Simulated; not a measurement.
# F6CdCr, revPBE: a self-consistent calculation at fixed positions

Program: an electronic-structure code (development build), plane waves with its own PAW datasets. The cell is a known structure type with other elements put in, at an estimated volume. It was generated, and needn't be a real material.

## Input

Lengths are in Å, energies in eV and positions fractional. Keys for the starting density, mixing and convergence are left out.

```yaml
crystal:
  lattice:
    - [5.10265993, 0.0, 0.0]
    - [-2.55132946, 4.41903422, 0.0]
    - [-2.55132946, 1.47301174, 4.81806556]
  atoms:
    - { symbol: F, position: [0.25, 0.083, 0.751] }
    - { symbol: F, position: [0.917, 0.416, 0.751] }
    - { symbol: F, position: [0.584, 0.75, 0.751] }
    - { symbol: F, position: [0.75, 0.917, 0.249] }
    - { symbol: F, position: [0.083, 0.584, 0.249] }
    - { symbol: F, position: [0.416, 0.25, 0.249] }
    - { symbol: Cd, position: [0.5, 0.5, 0.5] }
    - { symbol: Cr, position: [0.0, 0.0, 0.0] }
kpoints:
  mp_grid: { grid: [4, 4, 4], shift: [0.0, 0.0, 0.0] }
magnetization:
  spin_polarized: false
scf:
  occupations: { method: fermi_dirac, width: 0.0218 }
  lower_state_search: "off"
hamiltonian:
  pseudopotentials: { kind: paw }
  xc: revpbe
basis:
  ecutwfc: 420
```

## Result

- Free energy: -16498.7511 eV per cell, -2062.3439 eV per atom (its zero depends on the PAW datasets)
- Energy extrapolated to zero smearing: -16498.7267 eV per cell
- Valence electrons: 76
- k-points at the start of the run: 14
- Spin: not polarised

Electrons near each atom are the smooth valence density's integral over a sphere (radii in Å: F 0.96, Cd 1.40, Cr 1.40). The spheres may overlap, only waves up to 11 Å⁻¹ are summed, and the values aren't ionic charges.

| Atom | Electrons |
|---|---|
| F 1 | 6.65 |
| F 2 | 6.65 |
| F 3 | 6.65 |
| F 4 | 6.65 |
| F 5 | 6.65 |
| F 6 | 6.65 |
| Cd 7 | 19.02 |
| Cr 8 | 12.96 |

Long-wave Fourier components of the smooth valence density, as its integral over the cell times exp(-iG·r), in electrons:

| h k l | d, Å | Re | Im |
|---|---|---|---|
| 0 0 1 | 4.818 | -5.07 | 0.00 |
| 1 0 0 | 4.226 | -5.09 | 0.00 |
| 0 1 0 | 4.226 | -5.09 | 0.00 |
| 1 -1 -1 | 4.226 | -5.09 | 0.00 |
| 1 0 -1 | 3.770 | 25.4 | 0.00 |
| 1 -1 0 | 3.770 | 25.4 | 0.00 |
| 0 1 1 | 3.770 | 25.4 | 0.00 |
| 0 1 -1 | 2.797 | 21.5 | 0.00 |
| 1 0 1 | 2.797 | 21.5 | 0.00 |
| 1 -1 -2 | 2.797 | 21.5 | 0.00 |
| 2 -1 -1 | 2.551 | 5.36 | 0.00 |
| 1 1 0 | 2.551 | 5.36 | 0.00 |
| 1 -2 -1 | 2.551 | 5.36 | 0.00 |
| 1 0 -2 | 2.419 | -3.67 | 0.00 |

This state isn't known to be the ground state.
